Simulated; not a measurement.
# AgFeO2, PBE +U: a self-consistent calculation at fixed positions

Program: an electronic-structure code (development build), plane waves with its own PAW datasets. The cell is a crystal's, with a point defect. It was generated, and needn't be a real material.

## Input

Lengths are in Å, energies in eV and positions fractional. Keys for the starting density, mixing and convergence are left out.

```yaml
crystal:
  lattice:
    - [3.096329, 0.028721, 0.031537]
    - [-1.523291, 2.666624, 0.022366]
    - [-1.475571, 0.969081, 6.09319]
  atoms:
    - { symbol: Ag, position: [0.987726, 0.003955, 0.9943] }
    - { symbol: Fe, position: [0.097668, 0.854983, 0.349721] }
    - { symbol: O, position: [0.885301, 0.087576, 0.662816] }
    - { symbol: O, position: [0.488782, 0.528177, 0.492146] }
kpoints:
  mp_grid: { grid: [7, 7, 3], shift: [0.0, 0.0, 0.0] }
magnetization:
  spin_polarized: true
scf:
  occupations: { method: fermi_dirac }
hamiltonian:
  pseudopotentials: { kind: paw }
  xc: pbe
  hubbard:
    projectors: all-electron-ortho-atomic
    sites: [{ species: Fe, l: d, u_eff: 4.04 }]
basis:
  ecutwfc: 420
```

## Result

- Free energy: -13196.3448 eV per cell, -3299.0862 eV per atom (its zero depends on the PAW datasets)
- Energy extrapolated to zero smearing: -13196.3115 eV per cell
- Valence electrons: 47
- k-points at the start of the run: 74
- Spin: collinear
- Total spin moment of the cell: about 2.8 μB

Electrons near each atom are the smooth valence density's integral over a sphere (radii in Å: Ag 1.40, Fe 1.40, O 0.95). The spheres may overlap, only waves up to 11 Å⁻¹ are summed, and the values aren't ionic charges. The spin moments are the program's own, from other spheres that don't overlap.

| Atom | Electrons | Spin moment, μB |
|---|---|---|
| Ag 1 | 18.31 | 0.04 |
| Fe 2 | 15.98 | 3.14 |
| O 3 | 5.39 | -0.77 |
| O 4 | 5.60 | -0.06 |

Eigenvalues of the Hubbard occupation matrices (spin up; spin down):

- Fe 2 3d: 0.97 0.97 0.98 1.00 1.00; 0.06 0.07 0.20 0.21 0.81

Long-wave Fourier components of the smooth valence density, as its integral over the cell times exp(-iG·r), in electrons:

| h k l | d, Å | Re | Im |
|---|---|---|---|
| 0 0 1 | 6.093 | 0.06 | -6.58 |
| 0 0 2 | 3.047 | 11.5 | 8.08 |
| 1 0 0 | 2.685 | 19.1 | -2.87 |
| 0 1 0 | 2.641 | 17.2 | 6.66 |
| 1 -1 -1 | 2.631 | 18.2 | 3.56 |
| 0 1 1 | 2.592 | 18.1 | -6.39 |
| 1 0 -1 | 2.569 | 15.6 | 7.04 |
| 1 -1 0 | 2.556 | 16.4 | -4.56 |
| 1 0 1 | 2.359 | 1.16 | -0.54 |
| 1 -1 -2 | 2.296 | 0.82 | 2.80 |
| 0 1 -1 | 2.283 | 0.74 | -2.59 |
| 0 1 2 | 2.192 | -5.44 | 1.90 |
| 1 -1 1 | 2.154 | -4.56 | 4.34 |
| 1 0 -2 | 2.140 | -4.31 | -3.89 |

This state isn't known to be the ground state.
